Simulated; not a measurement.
# Rh3Cr3Os3, revPBE: a self-consistent calculation at fixed positions

Program: an electronic-structure code (development build), plane waves with its own PAW datasets. The cell is a known structure type with other elements put in, at an estimated volume. It was generated, and needn't be a real material.

## Input

Lengths are in Å, energies in eV and positions fractional. Keys for the starting density, mixing and convergence are left out.

```yaml
crystal:
  lattice:
    - [5.945437, 0.0, 0.0]
    - [-2.972718, 5.148903, 0.0]
    - [0.0, 0.0, 3.462584]
  atoms:
    - { symbol: Rh, position: [0.261, 0.0, 0.0] }
    - { symbol: Rh, position: [0.739, 0.739, 0.0] }
    - { symbol: Rh, position: [0.0, 0.261, 0.0] }
    - { symbol: Cr, position: [0.588, 0.0, 0.5] }
    - { symbol: Cr, position: [0.412, 0.412, 0.5] }
    - { symbol: Cr, position: [0.0, 0.588, 0.5] }
    - { symbol: Os, position: [0.0, 0.0, 0.5] }
    - { symbol: Os, position: [0.3333, 0.6667, 0.0] }
    - { symbol: Os, position: [0.6667, 0.3333, 0.0] }
kpoints:
  mp_grid: { grid: [4, 4, 5], shift: [0.0, 0.0, 0.0] }
magnetization:
  spin_polarized: false
scf:
  occupations: { method: fermi_dirac, width: 0.026 }
  lower_state_search: "off"
hamiltonian:
  pseudopotentials: { kind: paw }
  xc: revpbe
basis:
  ecutwfc: 420
```

## Result

- Free energy: -63536.4678 eV per cell, -7059.6075 eV per atom (its zero depends on the PAW datasets)
- Energy extrapolated to zero smearing: -63536.4549 eV per cell
- Valence electrons: 141
- k-points at the start of the run: 21
- Spin: not polarised

Electrons near each atom are the smooth valence density's integral over a sphere (radii in Å: Rh 1.40, Cr 1.40, Os 1.40). The spheres may overlap, only waves up to 11 Å⁻¹ are summed, and the values aren't ionic charges.

| Atom | Electrons |
|---|---|
| Rh 1 | 17.67 |
| Rh 2 | 17.67 |
| Rh 3 | 17.67 |
| Cr 4 | 14.18 |
| Cr 5 | 14.18 |
| Cr 6 | 14.18 |
| Os 7 | 16.19 |
| Os 8 | 16.05 |
| Os 9 | 16.05 |

Long-wave Fourier components of the smooth valence density, as its integral over the cell times exp(-iG·r), in electrons:

| h k l | d, Å | Re | Im |
|---|---|---|---|
| 0 1 0 | 5.149 | 3.89 | 0.00 |
| 1 0 0 | 5.149 | 3.89 | 0.00 |
| 1 -1 0 | 5.149 | 3.87 | 0.00 |
| 0 0 1 | 3.463 | 15.1 | 0.00 |
| 1 1 0 | 2.973 | 3.32 | -4.43 |
| 1 -2 0 | 2.973 | 3.32 | -4.43 |
| 2 -1 0 | 2.973 | 3.32 | 4.43 |
| 0 1 1 | 2.873 | -2.11 | 0.00 |
| 0 1 -1 | 2.873 | -2.11 | 0.00 |
| 1 0 1 | 2.873 | -2.11 | 0.00 |
| 1 0 -1 | 2.873 | -2.11 | 0.00 |
| 1 -1 1 | 2.873 | -2.12 | 0.00 |
| 1 -1 -1 | 2.873 | -2.12 | 0.00 |
| 0 2 0 | 2.575 | 6.84 | 0.00 |

This state isn't known to be the ground state.
